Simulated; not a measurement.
# RuBr2O2H4, HSE06: a self-consistent calculation at fixed positions

Program: an electronic-structure code (development build), plane waves with its own PAW datasets. The cell is a known structure type with other elements put in, at an estimated volume. It was generated, and needn't be a real material.

## Input

Lengths are in Å, energies in eV and positions fractional. Keys for the starting density, mixing and convergence are left out.

```yaml
crystal:
  lattice:
    - [3.822689, 4.491971, 0.0]
    - [3.822689, -4.491971, 0.0]
    - [0.494441, 0.0, -3.715522]
  atoms:
    - { symbol: Ru, position: [0.0, 0.0, 0.0] }
    - { symbol: Br, position: [0.2373, 0.2373, 0.4418] }
    - { symbol: Br, position: [0.7627, 0.7627, 0.5582] }
    - { symbol: O, position: [0.2378, 0.7622, 0.0] }
    - { symbol: O, position: [0.7622, 0.2378, 0.0] }
    - { symbol: H, position: [0.376155, 0.759709, 0.818848] }
    - { symbol: H, position: [0.240291, 0.623845, 0.181152] }
    - { symbol: H, position: [0.623845, 0.240291, 0.181152] }
    - { symbol: H, position: [0.759709, 0.376155, 0.818848] }
kpoints:
  mp_grid: { grid: [2, 2, 4], shift: [0, 0, 0] }
magnetization:
  spin_polarized: false
scf:
  occupations: { method: fermi_dirac }
hamiltonian:
  pseudopotentials: { kind: paw }
  xc: hse06
total_charge: -1
basis:
  ecutwfc: 420
```

## Result

The hybrid ran on the mesh above. Its free energy and density were then corrected to a 3×3×5 mesh, by adding the change that a PBE run showed between the two meshes.

- Free energy: -12643.3841 eV per cell, -1404.8205 eV per atom (its zero depends on the PAW datasets)
- Valence electrons: 47
- k-points at the start of the run: 9
- Spin: not polarised

Electrons near each atom are the smooth valence density's integral over a sphere (radii in Å: Ru 1.40, Br 1.40, O 0.95, H 0.66). The spheres may overlap, only waves up to 11 Å⁻¹ are summed, and the values aren't ionic charges.

| Atom | Electrons |
|---|---|
| Ru 1 | 15.22 |
| Br 2 | 6.25 |
| Br 3 | 6.25 |
| O 4 | 5.97 |
| O 5 | 5.97 |
| H 6 | 0.93 |
| H 7 | 0.93 |
| H 8 | 0.93 |
| H 9 | 0.93 |

Long-wave Fourier components of the smooth valence density, as its integral over the cell times exp(-iG·r), in electrons:

| h k l | d, Å | Re | Im |
|---|---|---|---|
| 0 1 0 | 5.793 | 14.6 | 0.00 |
| 1 0 0 | 5.793 | 14.6 | 0.00 |
| 1 -1 0 | 4.492 | 9.67 | 0.00 |
| 1 1 0 | 3.789 | 15.2 | 0.00 |
| 0 0 1 | 3.716 | 15.1 | 0.00 |
| 0 1 1 | 3.281 | 7.72 | 0.00 |
| 1 0 1 | 3.281 | 7.72 | 0.00 |
| 0 1 -1 | 2.993 | 12.0 | 0.00 |
| 1 0 -1 | 2.993 | 12.0 | 0.00 |
| 0 2 0 | 2.896 | -5.45 | 0.00 |
| 2 0 0 | 2.896 | -5.45 | 0.00 |
| 1 -1 1 | 2.863 | -4.83 | 0.00 |
| 1 -1 -1 | 2.863 | -4.83 | 0.00 |
| 1 1 1 | 2.847 | 24.0 | 0.00 |

This state isn't known to be the ground state.
